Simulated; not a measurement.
# Ba2Cd2S2O2, a composed functional: a self-consistent calculation at fixed positions

Program: an electronic-structure code (development build), plane waves with its own PAW datasets. The cell is a known structure type with other elements put in, then strained and with its atoms displaced. It was generated, and needn't be a real material.

## Input

Lengths are in Å, energies in eV and positions fractional. Keys for the starting density, mixing and convergence are left out.

```yaml
crystal:
  lattice:
    - [4.113675, 0.010357, 0.014258]
    - [2.040036, -6.717369, 0.045538]
    - [-0.022016, 0.036559, -6.390251]
  atoms:
    - { symbol: Ba, position: [0.4557, 0.160189, 0.695184] }
    - { symbol: Ba, position: [0.558288, 0.814903, 0.259753] }
    - { symbol: Cd, position: [0.03172, 0.778025, 0.730385] }
    - { symbol: Cd, position: [0.902378, 0.254288, 0.288545] }
    - { symbol: S, position: [0.681254, 0.616197, 0.68093] }
    - { symbol: S, position: [0.301055, 0.374777, 0.296619] }
    - { symbol: O, position: [0.033889, 0.976572, 0.961015] }
    - { symbol: O, position: [0.986382, 0.979662, 0.493607] }
kpoints:
  mp_grid: { grid: [5, 3, 3], shift: [0.0, 0.0, 0.0] }
magnetization:
  spin_polarized: false
scf:
  occupations: { method: tetrahedron }
  lower_state_search: "off"
hamiltonian:
  pseudopotentials: { kind: paw }
  xc: { exchange: r2scan, correlation: pbesol }
basis:
  ecutwfc: 500
```

## Result

- Free energy: -31466.2175 eV per cell, -3933.2772 eV per atom (its zero depends on the PAW datasets)
- Valence electrons: 84
- k-points at the start of the run: 23
- Spin: not polarised

Electrons near each atom are the smooth valence density's integral over a sphere (radii in Å: Ba 1.40, Cd 1.40, S 1.32, O 0.95). The spheres may overlap, only waves up to 11 Å⁻¹ are summed, and the values aren't ionic charges.

| Atom | Electrons |
|---|---|
| Ba 1 | 7.41 |
| Ba 2 | 7.35 |
| Cd 3 | 19.39 |
| Cd 4 | 19.15 |
| S 5 | 5.67 |
| S 6 | 5.81 |
| O 7 | 5.64 |
| O 8 | 5.74 |

Long-wave Fourier components of the smooth valence density, as its integral over the cell times exp(-iG·r), in electrons:

| h k l | d, Å | Re | Im |
|---|---|---|---|
| 0 1 0 | 6.722 | 13.9 | 1.74 |
| 0 0 1 | 6.390 | -13.3 | 1.00 |
| 0 1 -1 | 4.658 | 28.6 | -1.94 |
| 0 1 1 | 4.605 | -27.1 | 8.06 |
| 1 0 0 | 3.939 | 25.9 | 5.47 |
| 1 1 0 | 3.928 | 14.5 | 1.79 |
| 1 1 -1 | 3.361 | 24.2 | 0.59 |
| 0 2 0 | 3.361 | -22.6 | 7.66 |
| 1 0 -1 | 3.358 | -10.3 | -6.54 |
| 1 0 1 | 3.348 | 5.69 | 0.25 |
| 1 1 1 | 3.332 | -25.1 | -1.43 |
| 0 0 2 | 3.195 | -27.9 | 3.17 |
| 1 -1 0 | 3.038 | 4.57 | -4.22 |
| 1 2 0 | 3.023 | -7.05 | 2.62 |

This state isn't known to be the ground state.
